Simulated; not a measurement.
# Ge2Sc2O8, LDA: a self-consistent calculation at fixed positions

Program: an electronic-structure code (development build), plane waves with its own PAW datasets. The cell is a known structure type with other elements put in, at an estimated volume, with no exact symmetry. It was generated, and needn't be a real material.

## Input

Lengths are in Å, energies in eV and positions fractional. Keys for the starting density, mixing and convergence are left out.

```yaml
crystal:
  lattice:
    - [0.0302217, 4.90740867, -0.02179377]
    - [5.09501425, 0.0302217, -0.12662382]
    - [2.69930723, 2.49234201, -5.4540841]
  atoms:
    - { symbol: Ge, position: [0.975961, 0.985181, 0.031767] }
    - { symbol: Ge, position: [0.7434, 0.241593, 0.499824] }
    - { symbol: Sc, position: [0.499838, 0.511932, 0.005584] }
    - { symbol: Sc, position: [0.240616, 0.756281, 0.497943] }
    - { symbol: O, position: [0.244222, 0.375529, 0.832332] }
    - { symbol: O, position: [0.099166, 0.163793, 0.331783] }
    - { symbol: O, position: [0.904516, 0.810756, 0.830533] }
    - { symbol: O, position: [0.562988, 0.497544, 0.344388] }
    - { symbol: O, position: [0.47324, 0.899701, 0.672133] }
    - { symbol: O, position: [0.654776, 0.101203, 0.160127] }
    - { symbol: O, position: [0.842871, 0.460735, 0.654218] }
    - { symbol: O, position: [0.178118, 0.750357, 0.154745] }
kpoints:
  mp_grid: { grid: [4, 4, 4], shift: [0.5, 0.0, 0.5] }
magnetization:
  spin_polarized: false
scf:
  occupations: { method: fermi_dirac, width: 0.0191 }
  lower_state_search: "off"
hamiltonian:
  pseudopotentials: { kind: paw }
  xc: lda
basis:
  ecutwfc: 420
```

## Result

- Free energy: -17056.2874 eV per cell, -1421.3573 eV per atom (its zero depends on the PAW datasets)
- Energy extrapolated to zero smearing: -17056.2787 eV per cell
- Valence electrons: 98
- k-points at the start of the run: 32
- Spin: not polarised

Electrons near each atom are the smooth valence density's integral over a sphere (radii in Å: Ge 1.40, Sc 1.40, O 0.95). The spheres may overlap, only waves up to 11 Å⁻¹ are summed, and the values aren't ionic charges.

| Atom | Electrons |
|---|---|
| Ge 1 | 14.43 |
| Ge 2 | 14.26 |
| Sc 3 | 9.71 |
| Sc 4 | 9.75 |
| O 5 | 5.52 |
| O 6 | 5.65 |
| O 7 | 5.55 |
| O 8 | 5.68 |
| O 9 | 5.62 |
| O 10 | 5.72 |
| O 11 | 5.54 |
| O 12 | 5.74 |

Long-wave Fourier components of the smooth valence density, as its integral over the cell times exp(-iG·r), in electrons:

| h k l | d, Å | Re | Im |
|---|---|---|---|
| 0 0 1 | 5.375 | -0.30 | -2.41 |
| 0 1 1 | 4.692 | 1.14 | 2.64 |
| 0 1 0 | 4.513 | 3.14 | -0.96 |
| 1 0 1 | 4.478 | 4.29 | -3.96 |
| 1 0 0 | 4.450 | 4.05 | 4.64 |
| 1 1 1 | 3.554 | 0.47 | -1.68 |
| 1 -1 0 | 3.512 | -0.68 | -0.25 |
| 1 1 2 | 3.022 | 31.3 | -1.43 |
| 0 1 2 | 3.002 | 8.13 | -11.0 |
| 1 -1 -1 | 2.979 | 29.3 | 4.93 |
| 1 1 0 | 2.910 | 29.7 | 3.07 |
| 1 0 2 | 2.905 | 7.28 | 6.20 |
| 1 -1 1 | 2.902 | 28.5 | 0.06 |
| 1 0 -1 | 2.882 | 7.21 | -5.03 |

This state isn't known to be the ground state.
